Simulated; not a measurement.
# O8TaRb3, r2SCAN: a self-consistent calculation at fixed positions

Program: an electronic-structure code (development build), plane waves with its own PAW datasets. The cell is strained, with displaced atoms. It was generated, and needn't be a real material.

## Input

Lengths are in Å, energies in eV and positions fractional. Keys for the starting density, mixing and convergence are left out.

```yaml
crystal:
  lattice:
    - [-3.364874, 3.552102, 3.984394]
    - [3.398956, -3.593815, 4.050702]
    - [3.24308, 3.472021, -4.020886]
  atoms:
    - { symbol: O, position: [0.35438, 0.343324, 0.283399] }
    - { symbol: O, position: [0.649218, 0.924328, 0.993788] }
    - { symbol: O, position: [0.061528, 0.063381, 0.72395] }
    - { symbol: O, position: [0.946668, 0.664312, 0.01399] }
    - { symbol: Ta, position: [0.001241, 0.996248, 0.001492] }
    - { symbol: Rb, position: [0.496615, 0.505278, 0.011554] }
    - { symbol: O, position: [0.274832, 0.276157, 0.431276] }
    - { symbol: O, position: [0.744586, 0.159644, 0.026486] }
    - { symbol: O, position: [0.832182, 0.849174, 0.569627] }
    - { symbol: O, position: [0.156711, 0.730221, 0.01081] }
    - { symbol: Rb, position: [0.758712, 0.253448, 0.505283] }
    - { symbol: Rb, position: [0.244347, 0.750716, 0.503119] }
kpoints:
  mp_grid: { grid: [4, 4, 4], shift: [0.0, 0.0, 0.0] }
magnetization:
  spin_polarized: false
scf:
  occupations: { method: fermi_dirac }
  lower_state_search: "off"
hamiltonian:
  pseudopotentials: { kind: paw }
  xc: r2scan
basis:
  ecutwfc: 500
```

## Result

- Free energy: -24322.3250 eV per cell, -2026.8604 eV per atom (its zero depends on the PAW datasets)
- Energy extrapolated to zero smearing: -24322.3250 eV per cell
- Valence electrons: 88
- k-points at the start of the run: 36
- Spin: not polarised

Electrons near each atom are the smooth valence density's integral over a sphere (radii in Å: O 0.95, Ta 1.40, Rb 1.40). The spheres may overlap, only waves up to 11 Å⁻¹ are summed, and the values aren't ionic charges.

| Atom | Electrons |
|---|---|
| O 1 | 5.85 |
| O 2 | 5.82 |
| O 3 | 5.87 |
| O 4 | 5.97 |
| Ta 5 | 11.37 |
| Rb 6 | 7.52 |
| O 7 | 5.85 |
| O 8 | 5.81 |
| O 9 | 5.85 |
| O 10 | 5.95 |
| Rb 11 | 7.54 |
| Rb 12 | 7.54 |

Long-wave Fourier components of the smooth valence density, as the integral over the cell of the density times exp(-iG·r), in electrons:

| h k l | d, Å | Re | Im |
|---|---|---|---|
| 0 1 -1 | 5.313 | 11.7 | 0.63 |
| 1 0 0 | 5.260 | 12.0 | -0.14 |
| 0 1 0 | 5.139 | 11.5 | 0.82 |
| 1 0 -1 | 5.097 | 11.3 | -0.73 |
| 1 -1 0 | 4.912 | 13.1 | 0.73 |
| 0 0 1 | 4.740 | 12.5 | -1.67 |
| 1 1 -1 | 4.017 | 0.39 | 0.62 |
| 1 -1 1 | 3.510 | 1.02 | 0.35 |
| 1 -1 -1 | 3.319 | 2.28 | -0.45 |
| 0 2 -1 | 3.130 | 14.3 | -17.3 |
| 2 0 -1 | 3.090 | 14.8 | -15.8 |
| 1 1 -2 | 3.066 | 12.3 | 18.3 |
| 1 1 0 | 3.063 | 14.6 | 16.4 |
| 1 -2 1 | 2.946 | -1.52 | 15.3 |

This state isn't known to be the ground state.
